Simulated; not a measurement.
# Sr2Se4H8, PBE: a self-consistent calculation at fixed positions

Program: an electronic-structure code (development build), plane waves with its own PAW datasets. The cell is a known structure type with other elements put in, at an estimated volume. It was generated, and needn't be a real material.

## Input

Lengths are in Å, energies in eV and positions fractional. Keys for the starting density, mixing and convergence are left out.

```yaml
crystal:
  lattice:
    - [0.0, 6.191429, 0.0]
    - [6.191429, 0.0, 0.0]
    - [3.095714, 3.095714, -6.195972]
  atoms:
    - { symbol: Sr, position: [0.0, 0.0, 0.0] }
    - { symbol: Sr, position: [0.75, 0.25, 0.5] }
    - { symbol: Se, position: [0.24, 0.24, 0.52] }
    - { symbol: Se, position: [0.99, 0.49, 0.02] }
    - { symbol: Se, position: [0.51, 0.01, 0.98] }
    - { symbol: Se, position: [0.76, 0.76, 0.48] }
    - { symbol: H, position: [0.86, 0.7, 0.6] }
    - { symbol: H, position: [0.45, 0.79, 0.1] }
    - { symbol: H, position: [0.54, 0.7, 0.6] }
    - { symbol: H, position: [0.45, 0.11, 0.1] }
    - { symbol: H, position: [0.89, 0.55, 0.9] }
    - { symbol: H, position: [0.3, 0.14, 0.4] }
    - { symbol: H, position: [0.21, 0.55, 0.9] }
    - { symbol: H, position: [0.3, 0.46, 0.4] }
kpoints:
  mp_grid: { grid: [3, 3, 3], shift: [0.0, 0.0, 0.0] }
magnetization:
  spin_polarized: false
scf:
  occupations: { method: fermi_dirac }
  lower_state_search: "off"
hamiltonian:
  pseudopotentials: { kind: paw }
  xc: pbe
basis:
  ecutwfc: 420
```

## Result

- Free energy: -29079.9714 eV per cell, -2077.1408 eV per atom (its zero depends on the PAW datasets)
- Energy extrapolated to zero smearing: -29079.8428 eV per cell
- Valence electrons: 92
- k-points at the start of the run: 6
- Spin: not polarised

Electrons near each atom are the smooth valence density's integral over a sphere (radii in Å: Sr 1.40, Se 1.40, H 0.66). The spheres may overlap, only waves up to 11 Å⁻¹ are summed, and the values aren't ionic charges.

| Atom | Electrons |
|---|---|
| Sr 1 | 8.16 |
| Sr 2 | 8.16 |
| Se 3 | 15.89 |
| Se 4 | 15.89 |
| Se 5 | 15.89 |
| Se 6 | 15.89 |
| H 7 | 0.96 |
| H 8 | 0.96 |
| H 9 | 0.96 |
| H 10 | 0.96 |
| H 11 | 0.96 |
| H 12 | 0.96 |
| H 13 | 0.96 |
| H 14 | 0.96 |

Long-wave Fourier components of the smooth valence density, as its integral over the cell times exp(-iG·r), in electrons:

| h k l | d, Å | Re | Im |
|---|---|---|---|
| 0 1 1 | 5.539 | 7.84 | 7.84 |
| 1 0 1 | 5.539 | 7.84 | -7.84 |
| 0 1 0 | 5.539 | 7.84 | -7.84 |
| 1 0 0 | 5.539 | 7.84 | 7.84 |
| 1 1 0 | 3.575 | -39.0 | 0.00 |
| 1 1 2 | 3.575 | -39.0 | 0.00 |
| 1 -1 1 | 3.575 | -39.0 | 0.00 |
| 1 -1 -1 | 3.575 | -39.0 | 0.00 |
| 0 1 2 | 3.436 | 2.25 | -2.25 |
| 0 1 -1 | 3.436 | 2.25 | 2.25 |
| 1 0 2 | 3.436 | 2.25 | 2.25 |
| 1 0 -1 | 3.436 | 2.25 | -2.25 |
| 0 0 2 | 3.098 | 53.8 | 0.00 |
| 0 2 1 | 3.096 | 55.6 | 0.00 |

This state isn't known to be the ground state.
